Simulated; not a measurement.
# BiAuCa, r2SCAN: a self-consistent calculation at fixed positions

Program: an electronic-structure code (development build), plane waves with its own PAW datasets. The cell is a crystal's, with a point defect. It was generated, and needn't be a real material.

## Input

Lengths are in Å, energies in eV and positions fractional. Keys for the starting density, mixing and convergence are left out.

```yaml
crystal:
  lattice:
    - [0.064755, 3.352713, 3.309054]
    - [3.474559, -0.072619, 3.446428]
    - [3.318671, 3.3342, 0.083269]
  atoms:
    - { symbol: Bi, position: [0.999126, 0.975277, 0.022667] }
    - { symbol: Au, position: [0.251422, 0.265737, 0.243345] }
    - { symbol: Ca, position: [0.479956, 0.49639, 0.54529] }
kpoints:
  mp_grid: { grid: [5, 5, 5], shift: [0.0, 0.0, 0.0] }
magnetization:
  spin_polarized: false
scf:
  occupations: { method: fermi_dirac, width: 0.0221 }
  lower_state_search: "off"
hamiltonian:
  pseudopotentials: { kind: paw }
  xc: r2scan
basis:
  ecutwfc: 500
```

## Result

- Free energy: -27398.2896 eV per cell, -9132.7632 eV per atom (its zero depends on the PAW datasets)
- Energy extrapolated to zero smearing: -27398.2893 eV per cell
- Valence electrons: 44
- k-points at the start of the run: 63
- Spin: not polarised

Electrons near each atom are the smooth valence density's integral over a sphere (radii in Å: Bi 1.40, Au 1.40, Ca 1.40). The spheres may overlap, only waves up to 11 Å⁻¹ are summed, and the values aren't ionic charges.

| Atom | Electrons |
|---|---|
| Bi 1 | 12.98 |
| Au 2 | 18.02 |
| Ca 3 | 8.57 |

Long-wave Fourier components of the smooth valence density, as the integral over the cell of the density times exp(-iG·r), in electrons:

| h k l | d, Å | Re | Im |
|---|---|---|---|
| 0 1 0 | 4.020 | 1.83 | -12.9 |
| 1 1 1 | 3.907 | 4.26 | 15.3 |
| 1 0 0 | 3.806 | 3.11 | -14.8 |
| 0 0 1 | 3.779 | 3.94 | -13.4 |
| 1 0 1 | 3.379 | 2.00 | -2.65 |
| 0 1 1 | 3.358 | 1.93 | -0.74 |
| 1 1 0 | 3.330 | 2.00 | 3.71 |
| 1 2 1 | 2.446 | 19.9 | -1.05 |
| 1 -1 0 | 2.413 | 19.7 | 0.43 |
| 0 1 -1 | 2.389 | 18.9 | 1.74 |
| 2 1 1 | 2.354 | 19.1 | -0.59 |
| 1 1 2 | 2.351 | 18.6 | -2.70 |
| 1 0 -1 | 2.291 | 18.0 | 2.05 |
| 0 2 1 | 2.080 | 2.06 | 9.05 |

This state isn't known to be the ground state.
